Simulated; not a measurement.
# Zr3O12Ba4, PBE: a self-consistent calculation at fixed positions

Program: an electronic-structure code (development build), plane waves with its own PAW datasets. The cell is a crystal's, with a point defect. It was generated, and needn't be a real material.

## Input

Lengths are in Å, energies in eV and positions fractional. Keys for the starting density, mixing and convergence are left out.

```yaml
crystal:
  lattice:
    - [4.23657944, 4.23657944, 0.0]
    - [-4.23657944, 4.23657944, 0.0]
    - [0.0, 0.0, 8.47315888]
  atoms:
    - { symbol: Zr, position: [0.0, 0.0, 0.5] }
    - { symbol: Zr, position: [0.5, 0.5, 0.0] }
    - { symbol: Zr, position: [0.5, 0.5, 0.5] }
    - { symbol: O, position: [0.264379512, 0.735620488, 0.0], spin: 0.6667 }
    - { symbol: O, position: [0.25, 0.75, 0.5] }
    - { symbol: O, position: [0.735620488, 0.264379512, 0.0], spin: 0.6667 }
    - { symbol: O, position: [0.75, 0.25, 0.5] }
    - { symbol: O, position: [0.264379512, 0.264379512, 0.0], spin: 0.6667 }
    - { symbol: O, position: [0.25, 0.25, 0.5] }
    - { symbol: O, position: [0.735620488, 0.735620488, 0.0], spin: 0.6667 }
    - { symbol: O, position: [0.75, 0.75, 0.5] }
    - { symbol: O, position: [0.0, 0.0, 0.264379512], spin: 0.6667 }
    - { symbol: O, position: [0.0, 0.0, 0.735620488], spin: 0.6667 }
    - { symbol: O, position: [0.5, 0.5, 0.25] }
    - { symbol: O, position: [0.5, 0.5, 0.75] }
    - { symbol: Ba, position: [0.5, 0.0, 0.25] }
    - { symbol: Ba, position: [0.5, 0.0, 0.75] }
    - { symbol: Ba, position: [0.0, 0.5, 0.25] }
    - { symbol: Ba, position: [0.0, 0.5, 0.75] }
kpoints:
  mp_grid: { grid: [3, 3, 2], shift: [0.5, 0.5, 0.5] }
magnetization:
  spin_polarized: true
scf:
  occupations: { method: fermi_dirac, width: 0.0926 }
hamiltonian:
  pseudopotentials: { kind: paw }
  xc: pbe
basis:
  ecutwfc: 420
```

## Result

- Free energy: -43178.9515 eV per cell, -2272.5764 eV per atom (its zero depends on the PAW datasets)
- Energy extrapolated to zero smearing: -43178.8389 eV per cell
- Valence electrons: 148
- k-points at the start of the run: 3
- Spin: collinear
- Total spin moment of the cell: about 3.9 μB

Electrons near each atom are the smooth valence density's integral over a sphere (radii in Å: Zr 1.40, O 0.95, Ba 1.40). The spheres may overlap, only waves up to 11 Å⁻¹ are summed, and the values aren't ionic charges. The spin moments are the program's own, from other spheres that don't overlap.

| Atom | Electrons | Spin moment, μB |
|---|---|---|
| Zr 1 | 10.61 | 0.01 |
| Zr 2 | 10.87 | 0.01 |
| Zr 3 | 10.36 | -0.01 |
| O 4 | 5.52 | 0.56 |
| O 5 | 5.69 | 0.06 |
| O 6 | 5.52 | 0.56 |
| O 7 | 5.69 | 0.06 |
| O 8 | 5.52 | 0.56 |
| O 9 | 5.69 | 0.06 |
| O 10 | 5.52 | 0.56 |
| O 11 | 5.69 | 0.06 |
| O 12 | 5.53 | 0.47 |
| O 13 | 5.53 | 0.47 |
| O 14 | 5.69 | 0.10 |
| O 15 | 5.69 | 0.10 |
| Ba 16 | 7.34 | -0.01 |
| Ba 17 | 7.34 | -0.01 |
| Ba 18 | 7.34 | -0.01 |
| Ba 19 | 7.34 | -0.01 |

Long-wave Fourier components of the smooth valence density, as its integral over the cell times exp(-iG·r), in electrons:

| h k l | d, Å | Re | Im |
|---|---|---|---|
| 0 0 1 | 8.473 | -11.7 | 0.00 |
| 0 1 0 | 5.991 | -11.6 | 0.00 |
| 1 0 0 | 5.991 | -11.6 | 0.00 |
| 0 1 1 | 4.892 | -11.6 | 0.00 |
| 0 1 -1 | 4.892 | -11.6 | 0.00 |
| 1 0 1 | 4.892 | -11.6 | 0.00 |
| 1 0 -1 | 4.892 | -11.6 | 0.00 |
| 0 0 2 | 4.237 | 23.1 | 0.00 |
| 1 1 0 | 4.237 | 23.2 | 0.00 |
| 1 -1 0 | 4.237 | 23.2 | 0.00 |
| 1 1 1 | 3.789 | -7.97 | 0.00 |
| 1 1 -1 | 3.789 | -7.97 | 0.00 |
| 1 -1 1 | 3.789 | -7.97 | 0.00 |
| 1 -1 -1 | 3.789 | -7.97 | 0.00 |

This state isn't known to be the ground state.
